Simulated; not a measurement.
# CdNi3S, PBEsol: a self-consistent calculation at fixed positions

Program: an electronic-structure code (development build), plane waves with its own PAW datasets. The cell is a known structure type with other elements put in, at an estimated volume. It was generated, and needn't be a real material.

## Input

Lengths are in Å, energies in eV and positions fractional. Keys for the starting density, mixing and convergence are left out.

```yaml
crystal:
  lattice:
    - [4.127192, 0.0, 0.0]
    - [0.0, 4.127192, 0.0]
    - [0.0, 0.0, 4.127192]
  atoms:
    - { symbol: Cd, position: [0.0, 0.0, 0.0] }
    - { symbol: Ni, position: [0.0, 0.5, 0.5] }
    - { symbol: Ni, position: [0.5, 0.0, 0.5] }
    - { symbol: Ni, position: [0.5, 0.5, 0.0] }
    - { symbol: S, position: [0.5, 0.5, 0.5] }
kpoints:
  mp_grid: { grid: [4, 4, 4], shift: [0.0, 0.0, 0.0] }
magnetization:
  spin_polarized: false
scf:
  occupations: { method: fermi_dirac }
  lower_state_search: "off"
hamiltonian:
  pseudopotentials: { kind: paw }
  xc: pbesol
basis:
  ecutwfc: 420
```

## Result

- Free energy: -26484.5106 eV per cell, -5296.9021 eV per atom (its zero depends on the PAW datasets)
- Energy extrapolated to zero smearing: -26484.4863 eV per cell
- Valence electrons: 80
- k-points at the start of the run: 10
- Spin: not polarised

Electrons near each atom are the smooth valence density's integral over a sphere (radii in Å: Cd 1.40, Ni 1.38, S 1.32). The spheres may overlap, only waves up to 11 Å⁻¹ are summed, and the values aren't ionic charges.

| Atom | Electrons |
|---|---|
| Cd 1 | 18.74 |
| Ni 2 | 18.06 |
| Ni 3 | 18.06 |
| Ni 4 | 18.06 |
| S 5 | 6.53 |

Long-wave Fourier components of the smooth valence density, as its integral over the cell times exp(-iG·r), in electrons:

| h k l | d, Å | Re | Im |
|---|---|---|---|
| 0 0 1 | 4.127 | -3.24 | 0.00 |
| 0 1 0 | 4.127 | -3.24 | 0.00 |
| 1 0 0 | 4.127 | -3.24 | 0.00 |
| 0 1 1 | 2.918 | 2.16 | 0.00 |
| 0 1 -1 | 2.918 | 2.16 | 0.00 |
| 1 0 1 | 2.918 | 2.16 | 0.00 |
| 1 0 -1 | 2.918 | 2.16 | 0.00 |
| 1 1 0 | 2.918 | 2.16 | 0.00 |
| 1 -1 0 | 2.918 | 2.16 | 0.00 |
| 1 1 1 | 2.383 | 45.4 | 0.00 |
| 1 1 -1 | 2.383 | 45.4 | 0.00 |
| 1 -1 1 | 2.383 | 45.4 | 0.00 |
| 1 -1 -1 | 2.383 | 45.4 | 0.00 |
| 0 0 2 | 2.064 | 42.8 | 0.00 |

This state isn't known to be the ground state.
